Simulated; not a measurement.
# ZrK2B2O6, PBE: a self-consistent calculation at fixed positions

Program: an electronic-structure code (development build), plane waves with its own PAW datasets. The cell is strained, with displaced atoms. It was generated, and needn't be a real material.

## Input

Lengths are in Å, energies in eV and positions fractional. Keys for the starting density, mixing and convergence are left out.

```yaml
crystal:
  lattice:
    - [2.552984, 4.541672, -0.032231]
    - [-2.706552, 4.630335, 0.114]
    - [-0.110441, -3.005155, 5.804915]
  atoms:
    - { symbol: Zr, position: [0.995643, 0.993456, 0.991272] }
    - { symbol: K, position: [0.212967, 0.197445, 0.628678] }
    - { symbol: K, position: [0.776875, 0.803228, 0.368152] }
    - { symbol: B, position: [0.402961, 0.421624, 0.199542] }
    - { symbol: B, position: [0.582817, 0.605861, 0.794026] }
    - { symbol: O, position: [0.244207, 0.274533, 0.19763] }
    - { symbol: O, position: [0.706885, 0.263785, 0.206606] }
    - { symbol: O, position: [0.278678, 0.678097, 0.210472] }
    - { symbol: O, position: [0.293987, 0.737061, 0.788253] }
    - { symbol: O, position: [0.762944, 0.736414, 0.785288] }
    - { symbol: O, position: [0.754611, 0.299374, 0.774228] }
kpoints:
  mp_grid: { grid: [4, 4, 3], shift: [0.0, 0.0, 0.5] }
magnetization:
  spin_polarized: false
scf:
  occupations: { method: gaussian, width: 0.0381 }
  lower_state_search: "off"
hamiltonian:
  pseudopotentials: { kind: paw }
  xc: pbe
basis:
  ecutwfc: 420
```

## Result

- Free energy: -10988.1016 eV per cell, -998.9183 eV per atom (its zero depends on the PAW datasets)
- Energy extrapolated to zero smearing: -10988.1016 eV per cell
- Valence electrons: 72
- k-points at the start of the run: 26
- Spin: not polarised

Electrons near each atom are the smooth valence density's integral over a sphere (radii in Å: Zr 1.40, K 1.40, B 1.15, O 0.95). The spheres may overlap, only waves up to 11 Å⁻¹ are summed, and the values aren't ionic charges.

| Atom | Electrons |
|---|---|
| Zr 1 | 10.30 |
| K 2 | 7.88 |
| K 3 | 7.88 |
| B 4 | 6.41 |
| B 5 | 5.31 |
| O 6 | 5.86 |
| O 7 | 5.92 |
| O 8 | 6.11 |
| O 9 | 5.99 |
| O 10 | 5.85 |
| O 11 | 5.87 |

Long-wave Fourier components of the smooth valence density, as the integral over the cell of the density times exp(-iG·r), in electrons:

| h k l | d, Å | Re | Im |
|---|---|---|---|
| 0 0 1 | 5.825 | 8.82 | 0.68 |
| 0 1 0 | 4.533 | 3.25 | 0.23 |
| 1 1 -1 | 4.416 | 4.31 | 0.79 |
| 1 0 0 | 4.311 | 4.52 | 0.25 |
| 1 1 0 | 4.087 | 8.01 | 0.38 |
| 1 0 -1 | 4.061 | 7.57 | -2.58 |
| 0 1 -1 | 3.993 | 6.25 | -1.39 |
| 0 1 1 | 3.269 | -1.54 | 1.47 |
| 1 1 -2 | 3.137 | -0.64 | 0.26 |
| 1 0 1 | 3.073 | 0.21 | 0.96 |
| 0 0 2 | 2.912 | -20.6 | -1.36 |
| 1 0 -2 | 2.812 | 22.7 | -1.55 |
| 1 1 1 | 2.801 | 22.7 | 1.07 |
| 0 1 -2 | 2.715 | 25.5 | -1.76 |

This state isn't known to be the ground state.
